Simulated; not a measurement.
# Sb4Ho12Fe2, LDA: a self-consistent calculation at fixed positions

Program: an electronic-structure code (development build), plane waves with its own PAW datasets. The cell is a slab in vacuum. It was generated, and needn't be a real material.

## Input

Lengths are in Å, energies in eV and positions fractional. Keys for the starting density, mixing and convergence are left out.

```yaml
crystal:
  lattice:
    - [4.129253, 0.0, 0.0]
    - [0.079075, 7.952493, 0.0]
    - [0.0, 0.0, 29.3000703]
  atoms:
    - { symbol: Sb, position: [0.971632, 0.928166, 0.44982813] }
    - { symbol: Sb, position: [0.915787, 0.432783, 0.68747671] }
    - { symbol: Sb, position: [0.980561, 0.45711, 0.37108054] }
    - { symbol: Sb, position: [0.994352, 0.951576, 0.61036183] }
    - { symbol: Ho, position: [0.50913, 0.576145, 0.29088287] }
    - { symbol: Ho, position: [0.39882, 0.018755, 0.52382305] }
    - { symbol: Ho, position: [0.493813, 0.139616, 0.38828535] }
    - { symbol: Ho, position: [0.433753, 0.591453, 0.61293227] }
    - { symbol: Ho, position: [0.515982, 0.642447, 0.42433006] }
    - { symbol: Ho, position: [0.424465, 0.11995, 0.66987103] }
    - { symbol: Fe, position: [0.477013, 0.935531, 0.29010169] }
    - { symbol: Fe, position: [0.486867, 0.45739, 0.52940513] }
    - { symbol: Ho, position: [0.095633, 0.179937, 0.29024797] }
    - { symbol: Ho, position: [0.967329, 0.680604, 0.52120201] }
    - { symbol: Ho, position: [0.978766, 0.341454, 0.46410433] }
    - { symbol: Ho, position: [0.947803, 0.780561, 0.70989831] }
    - { symbol: Ho, position: [0.025567, 0.836121, 0.34215811] }
    - { symbol: Ho, position: [0.95299, 0.339477, 0.58174223] }
kpoints:
  mp_grid: { grid: [4, 3, 1], shift: [0.0, 0.0, 0.0] }
magnetization:
  spin_polarized: false
scf:
  occupations: { method: fermi_dirac }
  lower_state_search: "off"
hamiltonian:
  pseudopotentials: { kind: paw }
  xc: lda
efield:
  axis: 3
  dipole_correction: true
  amplitude: 0.112
basis:
  ecutwfc: 420
```

## Result

- Free energy: -167359.7353 eV per cell, -9297.7631 eV per atom (its zero depends on the PAW datasets)
- Energy extrapolated to zero smearing: -167355.7905 eV per cell
- Valence electrons: 344
- k-points at the start of the run: 7
- Spin: not polarised

Electrons near each atom are the smooth valence density's integral over a sphere (radii in Å: Sb 1.40, Ho 1.40, Fe 1.40). The spheres may overlap, only waves up to 11 Å⁻¹ are summed, and the values aren't ionic charges.

| Atom | Electrons |
|---|---|
| Sb 1 | 13.39 |
| Sb 2 | 13.24 |
| Sb 3 | 13.38 |
| Sb 4 | 13.29 |
| Ho 5 | 18.97 |
| Ho 6 | 19.00 |
| Ho 7 | 18.98 |
| Ho 8 | 19.08 |
| Ho 9 | 19.06 |
| Ho 10 | 18.98 |
| Fe 11 | 15.62 |
| Fe 12 | 15.75 |
| Ho 13 | 19.07 |
| Ho 14 | 19.18 |
| Ho 15 | 19.09 |
| Ho 16 | 18.96 |
| Ho 17 | 19.17 |
| Ho 18 | 19.16 |

Long-wave Fourier components of the smooth valence density, as its integral over the cell times exp(-iG·r), in electrons:

| h k l | d, Å | Re | Im |
|---|---|---|---|
| 0 0 1 | 29.300 | -229 | -22.0 |
| 0 0 2 | 14.650 | 18.3 | 8.56 |
| 0 0 3 | 9.767 | 66.1 | 19.3 |
| 0 1 0 | 7.952 | -8.04 | 9.89 |
| 0 1 1 | 7.675 | 14.4 | -13.8 |
| 0 1 -1 | 7.675 | 14.0 | 9.50 |
| 0 0 4 | 7.325 | -1.27 | -19.8 |
| 0 1 2 | 6.989 | -30.1 | 3.95 |
| 0 1 -2 | 6.989 | -15.4 | -20.4 |
| 0 1 3 | 6.167 | 27.2 | -1.60 |
| 0 1 -3 | 6.167 | 8.14 | 8.26 |
| 0 0 5 | 5.860 | -55.3 | -2.77 |
| 0 1 4 | 5.388 | 4.11 | 12.3 |
| 0 1 -4 | 5.388 | -2.96 | 9.02 |

This state isn't known to be the ground state.
